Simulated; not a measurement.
# DyRu3B2, r2SCAN: a self-consistent calculation at fixed positions

Program: an electronic-structure code (development build), plane waves with its own PAW datasets. The cell matches entry 1510662 of the Crystallography Open Database, at 1.026 times its volume per atom.

## Input

Lengths are in Å, energies in eV and positions fractional. Keys for the starting density, mixing and convergence are left out.

```yaml
crystal:
  lattice:
    - [5.532741, 0.0, 0.0]
    - [-2.766371, 4.791495, 0.0]
    - [0.0, 0.0, 3.037208]
  atoms:
    - { symbol: Dy, position: [0.0, 0.0, 0.0] }
    - { symbol: Ru, position: [0.5, 0.0, 0.5] }
    - { symbol: Ru, position: [0.5, 0.5, 0.5] }
    - { symbol: Ru, position: [0.0, 0.5, 0.5] }
    - { symbol: B, position: [0.3333, 0.6667, 0.0] }
    - { symbol: B, position: [0.6666, 0.3333, 0.0] }
kpoints:
  mp_grid: { grid: [4, 4, 6], shift: [0.0, 0.0, 0.0] }
magnetization:
  spin_polarized: false
scf:
  occupations: { method: fermi_dirac, width: 0.013 }
  lower_state_search: standard
hamiltonian:
  pseudopotentials: { kind: paw }
  xc: r2scan
basis:
  ecutwfc: 500
```

## Result

- Free energy: -28601.3938 eV per cell, -4766.8990 eV per atom (its zero depends on the PAW datasets)
- Energy extrapolated to zero smearing: -28601.3895 eV per cell
- Valence electrons: 74
- k-points at the start of the run: 52 (the crystal's symmetry wasn't imposed)
- Spin: not polarised

Electrons near each atom are the smooth valence density's integral over a sphere (radii in Å: Dy 1.40, Ru 1.40, B 1.15). The spheres may overlap, only waves up to 11 Å⁻¹ are summed, and the values aren't ionic charges.

| Atom | Electrons |
|---|---|
| Dy 1 | 17.88 |
| Ru 2 | 15.49 |
| Ru 3 | 15.49 |
| Ru 4 | 15.49 |
| B 5 | 3.11 |
| B 6 | 3.11 |

Long-wave Fourier components of the smooth valence density, as its integral over the cell times exp(-iG·r), in electrons:

| h k l | d, Å | Re | Im |
|---|---|---|---|
| 0 1 0 | 4.792 | 1.01 | 0.00 |
| 1 -1 0 | 4.792 | 1.01 | 0.00 |
| 1 0 0 | 4.792 | 1.01 | 0.00 |
| 0 0 1 | 3.037 | -13.8 | 0.00 |
| 1 -2 0 | 2.766 | 5.11 | 0.00 |
| 1 1 0 | 2.766 | 5.11 | 0.00 |
| 2 -1 0 | 2.766 | 5.11 | 0.00 |
| 0 1 1 | 2.565 | 18.3 | 0.00 |
| 0 1 -1 | 2.565 | 18.3 | 0.00 |
| 1 -1 1 | 2.565 | 18.3 | 0.00 |
| 1 -1 -1 | 2.565 | 18.3 | 0.00 |
| 1 0 1 | 2.565 | 18.3 | 0.00 |
| 1 0 -1 | 2.565 | 18.3 | 0.00 |
| 0 2 0 | 2.396 | 32.1 | 0.00 |

This state isn't known to be the ground state.
